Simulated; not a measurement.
# Tb2S2Cl2, a composed functional: a self-consistent calculation at fixed positions

Program: an electronic-structure code (development build), plane waves with its own PAW datasets. The cell is a known structure type with other elements put in, at an estimated volume. It was generated, and needn't be a real material.

## Input

Lengths are in Å, energies in eV and positions fractional. Keys for the starting density, mixing and convergence are left out.

```yaml
crystal:
  lattice:
    - [4.38063, 0.0, 0.0]
    - [0.0, 4.38063, 0.0]
    - [0.0, 0.0, 7.416062]
  atoms:
    - { symbol: Tb, position: [0.0, 0.5, 0.18], spin: 6.0 }
    - { symbol: Tb, position: [0.5, 0.0, 0.82], spin: -6.0 }
    - { symbol: S, position: [0.0, 0.0, 0.0] }
    - { symbol: S, position: [0.5, 0.5, 0.0] }
    - { symbol: Cl, position: [0.0, 0.5, 0.64] }
    - { symbol: Cl, position: [0.5, 0.0, 0.36] }
kpoints:
  mp_grid: { grid: [4, 4, 3], shift: [0, 0, 0] }
magnetization:
  spin_polarized: true
scf:
  occupations: { method: fermi_dirac }
hamiltonian:
  pseudopotentials: { kind: paw }
  xc:
    exchange: pbe
    correlation: pbe
    exx: { coeff: 0.153, omega: 0.166 }
basis:
  ecutwfc: 420
```

## Result

- Free energy: -23865.5938 eV per cell, -3977.5990 eV per atom (its zero depends on the PAW datasets)
- Energy extrapolated to zero smearing: -23865.5938 eV per cell
- Valence electrons: 64
- k-points at the start of the run: 12
- Spin: collinear
- Total spin moment of the cell: about 0.0 μB

Electrons near each atom are the smooth valence density's integral over a sphere (radii in Å: Tb 1.40, S 1.32, Cl 1.28). The spheres may overlap, only waves up to 11 Å⁻¹ are summed, and the values aren't ionic charges. The spin moments are the program's own, from other spheres that don't overlap.

| Atom | Electrons | Spin moment, μB |
|---|---|---|
| Tb 1 | 16.76 | 5.94 |
| Tb 2 | 16.76 | -5.94 |
| S 3 | 5.69 | 0.00 |
| S 4 | 5.69 | 0.00 |
| Cl 5 | 6.19 | 0.00 |
| Cl 6 | 6.19 | 0.00 |

Long-wave Fourier components of the smooth valence density, as its integral over the cell times exp(-iG·r), in electrons:

| h k l | d, Å | Re | Im |
|---|---|---|---|
| 0 0 1 | 7.416 | 17.1 | 0.00 |
| 0 1 1 | 3.772 | 0.00 | 16.9 |
| 0 1 -1 | 3.772 | 0.00 | -16.9 |
| 1 0 1 | 3.772 | 0.00 | -16.9 |
| 1 0 -1 | 3.772 | 0.00 | 16.9 |
| 0 0 2 | 3.708 | -11.0 | 0.00 |
| 1 1 0 | 3.098 | -25.1 | 0.00 |
| 1 -1 0 | 3.098 | -25.1 | 0.00 |
| 1 1 1 | 2.858 | -0.24 | 0.00 |
| 1 1 -1 | 2.858 | -0.24 | 0.00 |
| 1 -1 1 | 2.858 | -0.24 | 0.00 |
| 1 -1 -1 | 2.858 | -0.24 | 0.00 |
| 0 1 2 | 2.830 | 0.00 | 23.4 |
| 0 1 -2 | 2.830 | 0.00 | -23.4 |

This state isn't known to be the ground state. An open f shell has many self-consistent states, and a run often ends in a higher one.
